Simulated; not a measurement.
# YbNi2Ge2, r2SCAN: a self-consistent calculation at fixed positions

Program: an electronic-structure code (development build), plane waves with its own PAW datasets. The cell matches entry 1539038 of the Crystallography Open Database, at 1.013 times its volume per atom.

## Input

Lengths are in Å, energies in eV and positions fractional. Keys for the starting density, mixing and convergence are left out.

```yaml
crystal:
  lattice:
    - [-2.00900287, 2.00900287, 4.88718444]
    - [2.00900287, -2.00900287, 4.88718444]
    - [2.00900287, 2.00900287, -4.88718444]
  atoms:
    - { symbol: Yb, position: [0.0, 0.0, 0.0] }
    - { symbol: Ni, position: [0.75, 0.25, 0.5] }
    - { symbol: Ni, position: [0.25, 0.75, 0.5] }
    - { symbol: Ge, position: [0.375, 0.375, 0.0] }
    - { symbol: Ge, position: [0.625, 0.625, 0.0] }
kpoints:
  mp_grid: { grid: [5, 5, 6], shift: [0.0, 0.0, 0.5] }
magnetization:
  spin_polarized: false
scf:
  occupations: { method: fermi_dirac }
  lower_state_search: standard
hamiltonian:
  pseudopotentials: { kind: paw }
  xc: r2scan
basis:
  ecutwfc: 500
```

## Result

- Free energy: -34105.4235 eV per cell, -6821.0847 eV per atom (its zero depends on the PAW datasets)
- Energy extrapolated to zero smearing: -34105.3282 eV per cell
- Valence electrons: 88
- k-points at the start of the run: 45
- Spin: not polarised

Electrons near each atom are the smooth valence density's integral over a sphere (radii in Å: Yb 1.40, Ni 1.38, Ge 1.40). The spheres may overlap, only waves up to 11 Å⁻¹ are summed, and the values aren't ionic charges.

| Atom | Electrons |
|---|---|
| Yb 1 | 22.09 |
| Ni 2 | 17.81 |
| Ni 3 | 17.81 |
| Ge 4 | 13.35 |
| Ge 5 | 13.35 |

Long-wave Fourier components of the smooth valence density, as its integral over the cell times exp(-iG·r), in electrons:

| h k l | d, Å | Re | Im |
|---|---|---|---|
| 1 1 -1 | 4.887 | -11.9 | 0.00 |
| 0 1 0 | 3.716 | 3.06 | 0.00 |
| 0 1 -1 | 3.716 | 3.06 | 0.00 |
| 1 0 0 | 3.716 | 3.06 | 0.00 |
| 1 0 -1 | 3.716 | 3.06 | 0.00 |
| 0 0 1 | 2.841 | 8.04 | 0.00 |
| 1 -1 0 | 2.841 | 8.04 | 0.00 |
| 1 2 -2 | 2.531 | 27.0 | 0.00 |
| 1 2 -1 | 2.531 | 27.0 | 0.00 |
| 2 1 -2 | 2.531 | 27.0 | 0.00 |
| 2 1 -1 | 2.531 | 27.0 | 0.00 |
| 0 2 -1 | 2.456 | 38.7 | 0.00 |
| 1 1 0 | 2.456 | 38.7 | 0.00 |
| 1 1 -2 | 2.456 | 38.7 | 0.00 |

This state isn't known to be the ground state.
